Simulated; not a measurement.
# Si4Ta4Rh4, a composed functional: a self-consistent calculation at fixed positions

Program: an electronic-structure code (development build), plane waves with its own PAW datasets. The cell is a slab in vacuum. It was generated, and needn't be a real material.

## Input

Lengths are in Å, energies in eV and positions fractional. Keys for the starting density, mixing and convergence are left out.

```yaml
crystal:
  lattice:
    - [7.387093, 0.0, 0.0]
    - [0.216225, 7.476461, 0.0]
    - [0.0, 0.0, 13.366519]
  atoms:
    - { symbol: Si, position: [0.636862, 0.670503, 0.090444] }
    - { symbol: Si, position: [0.134762, 0.512365, 0.194677] }
    - { symbol: Si, position: [0.862475, 0.039305, 0.222015] }
    - { symbol: Si, position: [0.354124, 0.145637, 0.079637] }
    - { symbol: Ta, position: [0.155123, 0.86986, 0.139512] }
    - { symbol: Ta, position: [0.671444, 0.335424, 0.146397] }
    - { symbol: Ta, position: [0.328279, 0.501226, 0.03456] }
    - { symbol: Ta, position: [0.803878, 0.963156, 0.016422] }
    - { symbol: Rh, position: [0.550906, 0.962407, 0.175587] }
    - { symbol: Rh, position: [0.073181, 0.241006, 0.097498] }
    - { symbol: Rh, position: [0.933106, 0.575582, 0.046246] }
    - { symbol: Rh, position: [0.426176, 0.60674, 0.227809] }
kpoints:
  mp_grid: { grid: [3, 3, 1], shift: [0.0, 0.0, 0.0] }
magnetization:
  spin_polarized: false
scf:
  occupations: { method: fermi_dirac, width: 0.0129 }
  lower_state_search: "off"
hamiltonian:
  pseudopotentials: { kind: paw }
  xc:
    exchange: { pbe: { weight: 1.0, kappa: 0.835, mu: 0.2153 } }
    correlation: lda
basis:
  ecutwfc: 420
```

## Result

- Free energy: -68442.3709 eV per cell, -5703.5309 eV per atom (its zero depends on the PAW datasets)
- Energy extrapolated to zero smearing: -68442.3678 eV per cell
- Valence electrons: 136
- k-points at the start of the run: 5
- Spin: not polarised

Electrons near each atom are the smooth valence density's integral over a sphere (radii in Å: Si 1.40, Ta 1.40, Rh 1.40). The spheres may overlap, only waves up to 11 Å⁻¹ are summed, and the values aren't ionic charges.

| Atom | Electrons |
|---|---|
| Si 1 | 3.62 |
| Si 2 | 3.51 |
| Si 3 | 3.23 |
| Si 4 | 3.71 |
| Ta 5 | 10.91 |
| Ta 6 | 10.88 |
| Ta 7 | 11.00 |
| Ta 8 | 10.84 |
| Rh 9 | 16.31 |
| Rh 10 | 16.40 |
| Rh 11 | 16.20 |
| Rh 12 | 16.25 |

Long-wave Fourier components of the smooth valence density, as its integral over the cell times exp(-iG·r), in electrons:

| h k l | d, Å | Re | Im |
|---|---|---|---|
| 0 0 1 | 13.367 | 87.7 | -80.1 |
| 0 1 0 | 7.476 | -8.12 | 5.85 |
| 1 0 0 | 7.384 | -0.83 | -1.47 |
| 0 0 2 | 6.683 | 7.86 | -76.8 |
| 0 1 1 | 6.525 | -1.63 | 0.89 |
| 0 1 -1 | 6.525 | -10.7 | -2.49 |
| 1 0 1 | 6.463 | 8.56 | 14.8 |
| 1 0 -1 | 6.463 | 17.9 | -10.8 |
| 1 1 0 | 5.331 | 2.41 | 3.71 |
| 1 -1 0 | 5.179 | -2.77 | 22.8 |
| 0 1 2 | 4.983 | -12.3 | -7.32 |
| 0 1 -2 | 4.983 | -2.39 | -5.47 |
| 1 0 2 | 4.955 | 27.5 | 2.82 |
| 1 0 -2 | 4.955 | 33.0 | 9.12 |

This state isn't known to be the ground state.
